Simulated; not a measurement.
# Au2C6Cs2, PBE: a self-consistent calculation at fixed positions

Program: an electronic-structure code (development build), plane waves with its own PAW datasets. The cell is a known structure type with other elements put in, at an estimated volume. It was generated, and needn't be a real material.

## Input

Lengths are in Å, energies in eV and positions fractional. Keys for the starting density, mixing and convergence are left out.

```yaml
crystal:
  lattice:
    - [0.0, 6.299854, 0.0]
    - [6.299854, 0.0, 0.0]
    - [3.149927, 3.149927, -4.590558]
  atoms:
    - { symbol: Au, position: [0.0, 0.0, 0.0] }
    - { symbol: Au, position: [0.5, 0.5, 0.0] }
    - { symbol: C, position: [0.222, 0.222, 0.0] }
    - { symbol: C, position: [0.222, 0.778, 0.0] }
    - { symbol: C, position: [0.778, 0.778, 0.0] }
    - { symbol: C, position: [0.778, 0.222, 0.0] }
    - { symbol: C, position: [0.7122, 0.7122, 0.5756] }
    - { symbol: C, position: [0.2878, 0.2878, 0.4244] }
    - { symbol: Cs, position: [0.75, 0.25, 0.5] }
    - { symbol: Cs, position: [0.25, 0.75, 0.5] }
kpoints:
  mp_grid: { grid: [4, 4, 4], shift: [0.0, 0.0, 0.0] }
magnetization:
  spin_polarized: false
scf:
  occupations: { method: fermi_dirac, width: 0.052 }
  lower_state_search: "off"
hamiltonian:
  pseudopotentials: { kind: paw }
  xc: pbe
basis:
  ecutwfc: 420
```

## Result

- Free energy: -39115.6792 eV per cell, -3911.5679 eV per atom (its zero depends on the PAW datasets)
- Energy extrapolated to zero smearing: -39115.6161 eV per cell
- Valence electrons: 80
- k-points at the start of the run: 13
- Spin: not polarised

Electrons near each atom are the smooth valence density's integral over a sphere (radii in Å: Au 1.40, C 1.06, Cs 1.40). The spheres may overlap, only waves up to 11 Å⁻¹ are summed, and the values aren't ionic charges.

| Atom | Electrons |
|---|---|
| Au 1 | 18.51 |
| Au 2 | 18.12 |
| C 3 | 3.37 |
| C 4 | 3.37 |
| C 5 | 3.37 |
| C 6 | 3.37 |
| C 7 | 3.38 |
| C 8 | 3.38 |
| Cs 9 | 6.71 |
| Cs 10 | 6.71 |

Long-wave Fourier components of the smooth valence density, as its integral over the cell times exp(-iG·r), in electrons:

| h k l | d, Å | Re | Im |
|---|---|---|---|
| 0 1 0 | 5.195 | 0.70 | 0.00 |
| 0 1 1 | 5.195 | 0.70 | 0.00 |
| 1 0 0 | 5.195 | 0.70 | 0.00 |
| 1 0 1 | 5.195 | 0.70 | 0.00 |
| 0 0 1 | 4.591 | 26.2 | 0.00 |
| 1 1 1 | 4.455 | 25.7 | 0.00 |
| 1 -1 0 | 4.455 | 25.7 | 0.00 |
| 1 1 0 | 3.197 | 27.0 | 0.00 |
| 1 1 2 | 3.197 | 27.0 | 0.00 |
| 1 -1 1 | 3.197 | 27.0 | 0.00 |
| 1 -1 -1 | 3.197 | 27.0 | 0.00 |
| 0 2 1 | 3.150 | 26.4 | 0.00 |
| 2 0 1 | 3.150 | 26.4 | 0.00 |
| 0 1 2 | 2.753 | 3.91 | 0.00 |

This state isn't known to be the ground state.
